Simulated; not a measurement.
# Rb2Cr2Cl6, PBE +U: a self-consistent calculation at fixed positions

Program: an electronic-structure code (development build), plane waves with its own PAW datasets. The cell is a known structure type with other elements put in, at an estimated volume. It was generated, and needn't be a real material.

## Input

Lengths are in Å, energies in eV and positions fractional. Keys for the starting density, mixing and convergence are left out.

```yaml
crystal:
  lattice:
    - [3.629785, 6.286972, 0.0]
    - [-3.629785, 6.286972, 0.0]
    - [0.0, 0.0, 6.227063]
  atoms:
    - { symbol: Rb, position: [0.3333, 0.3334, 0.75] }
    - { symbol: Rb, position: [0.6666, 0.6667, 0.25] }
    - { symbol: Cr, position: [0.0, 0.0, 0.0014] }
    - { symbol: Cr, position: [0.0, 0.0, 0.5014] }
    - { symbol: Cl, position: [0.1572, 0.6856, 0.2772] }
    - { symbol: Cl, position: [0.3144, 0.8428, 0.7772] }
    - { symbol: Cl, position: [0.1572, 0.1572, 0.2772] }
    - { symbol: Cl, position: [0.8428, 0.3144, 0.7772] }
    - { symbol: Cl, position: [0.6856, 0.1572, 0.2772] }
    - { symbol: Cl, position: [0.8428, 0.8428, 0.7772] }
kpoints:
  mp_grid: { grid: [3, 3, 3], shift: [0.0, 0.0, 0.5] }
magnetization:
  spin_polarized: false
scf:
  occupations: { method: fermi_dirac }
  lower_state_search: "off"
hamiltonian:
  pseudopotentials: { kind: paw }
  xc: pbe
  hubbard:
    projectors: all-electron-ortho-atomic
    sites: [{ species: Cr, l: d, u_eff: 6.08 }]
basis:
  ecutwfc: 420
```

## Result

- Free energy: -19771.1323 eV per cell, -1977.1132 eV per atom (its zero depends on the PAW datasets)
- Energy extrapolated to zero smearing: -19771.1323 eV per cell
- Valence electrons: 88
- k-points at the start of the run: 10
- Spin: not polarised

Electrons near each atom are the smooth valence density's integral over a sphere (radii in Å: Rb 1.40, Cr 1.40, Cl 1.28). The spheres may overlap, only waves up to 11 Å⁻¹ are summed, and the values aren't ionic charges.

| Atom | Electrons |
|---|---|
| Rb 1 | 7.42 |
| Rb 2 | 7.42 |
| Cr 3 | 12.98 |
| Cr 4 | 12.98 |
| Cl 5 | 6.26 |
| Cl 6 | 6.26 |
| Cl 7 | 6.25 |
| Cl 8 | 6.26 |
| Cl 9 | 6.26 |
| Cl 10 | 6.25 |

Eigenvalues of the Hubbard occupation matrices (for one spin):

- Cr 3 3d: 0.05 0.14 0.14 0.99 0.99
- Cr 4 3d: 0.05 0.14 0.14 0.99 0.99

Long-wave Fourier components of the smooth valence density, as the integral over the cell of the density times exp(-iG·r), in electrons:

| h k l | d, Å | Re | Im |
|---|---|---|---|
| 0 1 0 | 6.287 | 26.2 | 0.00 |
| 1 0 0 | 6.287 | 26.2 | 0.00 |
| 1 1 0 | 6.287 | 26.2 | 0.00 |
| 0 1 1 | 4.424 | 2.71 | 1.34 |
| 0 1 -1 | 4.424 | -2.71 | 1.35 |
| 1 0 1 | 4.424 | 2.71 | 1.35 |
| 1 0 -1 | 4.424 | -2.71 | 1.34 |
| 1 1 1 | 4.424 | -2.72 | -1.34 |
| 1 1 -1 | 4.424 | 2.72 | -1.34 |
| 1 -1 0 | 3.630 | 22.1 | 0.01 |
| 1 2 0 | 3.630 | 22.1 | 0.00 |
| 2 1 0 | 3.630 | 22.1 | 0.00 |
| 0 2 0 | 3.143 | 3.52 | 0.00 |
| 2 0 0 | 3.143 | 3.52 | 0.00 |

A later search on this cell and these settings reached a lower state, so the state above isn't the ground state. Spin polarisation was switched off, and a magnetic state may lie much lower.
